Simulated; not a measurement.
# Te4K4Mn2, a composed functional: a self-consistent calculation at fixed positions

Program: an electronic-structure code (development build), plane waves with its own PAW datasets. The cell is strained, with displaced atoms. It was generated, and needn't be a real material.

## Input

Lengths are in Å, energies in eV and positions fractional. Keys for the starting density, mixing and convergence are left out.

```yaml
crystal:
  lattice:
    - [-0.229056, -0.121572, 6.78724]
    - [7.340408, 0.052247, -0.249219]
    - [3.834006, 7.480591, -3.642976]
  atoms:
    - { symbol: Te, position: [0.888403, 0.311601, 0.778293] }
    - { symbol: Te, position: [0.109193, 0.687698, 0.209859] }
    - { symbol: Te, position: [0.618628, 0.089366, 0.188041] }
    - { symbol: Te, position: [0.379006, 0.939101, 0.778693] }
    - { symbol: K, position: [0.126992, 0.204161, 0.266212] }
    - { symbol: K, position: [0.863265, 0.865215, 0.718362] }
    - { symbol: K, position: [0.351047, 0.43961, 0.70814] }
    - { symbol: K, position: [0.622065, 0.507577, 0.298463] }
    - { symbol: Mn, position: [0.250674, 0.9922, 0.004824] }
    - { symbol: Mn, position: [0.736427, 0.99454, 0.00983] }
kpoints:
  mp_grid: { grid: [3, 3, 3], shift: [0.0, 0.0, 0.5] }
magnetization:
  spin_polarized: false
scf:
  occupations: { method: fermi_dirac }
  lower_state_search: "off"
hamiltonian:
  pseudopotentials: { kind: paw }
  xc: { exchange: { slater: 0.17, b88: 0.83 }, correlation: lyp }
basis:
  ecutwfc: 420
```

## Result

- Free energy: -41744.2227 eV per cell, -4174.4223 eV per atom (its zero depends on the PAW datasets)
- Energy extrapolated to zero smearing: -41743.9858 eV per cell
- Valence electrons: 130
- k-points at the start of the run: 14
- Spin: not polarised

Electrons near each atom are the smooth valence density's integral over a sphere (radii in Å: Te 1.40, K 1.40, Mn 1.40). The spheres may overlap, only waves up to 11 Å⁻¹ are summed, and the values aren't ionic charges.

| Atom | Electrons |
|---|---|
| Te 1 | 14.13 |
| Te 2 | 14.17 |
| Te 3 | 14.25 |
| Te 4 | 14.18 |
| K 5 | 7.83 |
| K 6 | 7.84 |
| K 7 | 7.84 |
| K 8 | 7.82 |
| Mn 9 | 14.25 |
| Mn 10 | 14.34 |

Long-wave Fourier components of the smooth valence density, as its integral over the cell times exp(-iG·r), in electrons:

| h k l | d, Å | Re | Im |
|---|---|---|---|
| 0 0 1 | 7.390 | 35.6 | -0.15 |
| 0 1 1 | 6.596 | 38.7 | 4.20 |
| 0 1 0 | 6.534 | 34.3 | -5.18 |
| 1 0 -1 | 6.238 | -2.16 | 0.54 |
| 1 0 0 | 6.079 | 0.24 | -0.59 |
| 1 -1 -1 | 5.149 | -9.16 | -1.53 |
| 1 1 0 | 4.815 | 0.24 | 3.12 |
| 1 -1 -2 | 4.295 | 14.2 | -4.81 |
| 1 -1 0 | 4.158 | -23.0 | -0.10 |
| 0 1 2 | 4.111 | 24.1 | -1.32 |
| 0 1 -1 | 4.066 | 27.0 | -2.61 |
| 1 1 -1 | 4.064 | -24.3 | 4.20 |
| 1 0 -2 | 4.050 | -5.21 | 1.51 |
| 1 1 1 | 4.004 | 18.7 | 0.26 |

This state isn't known to be the ground state.
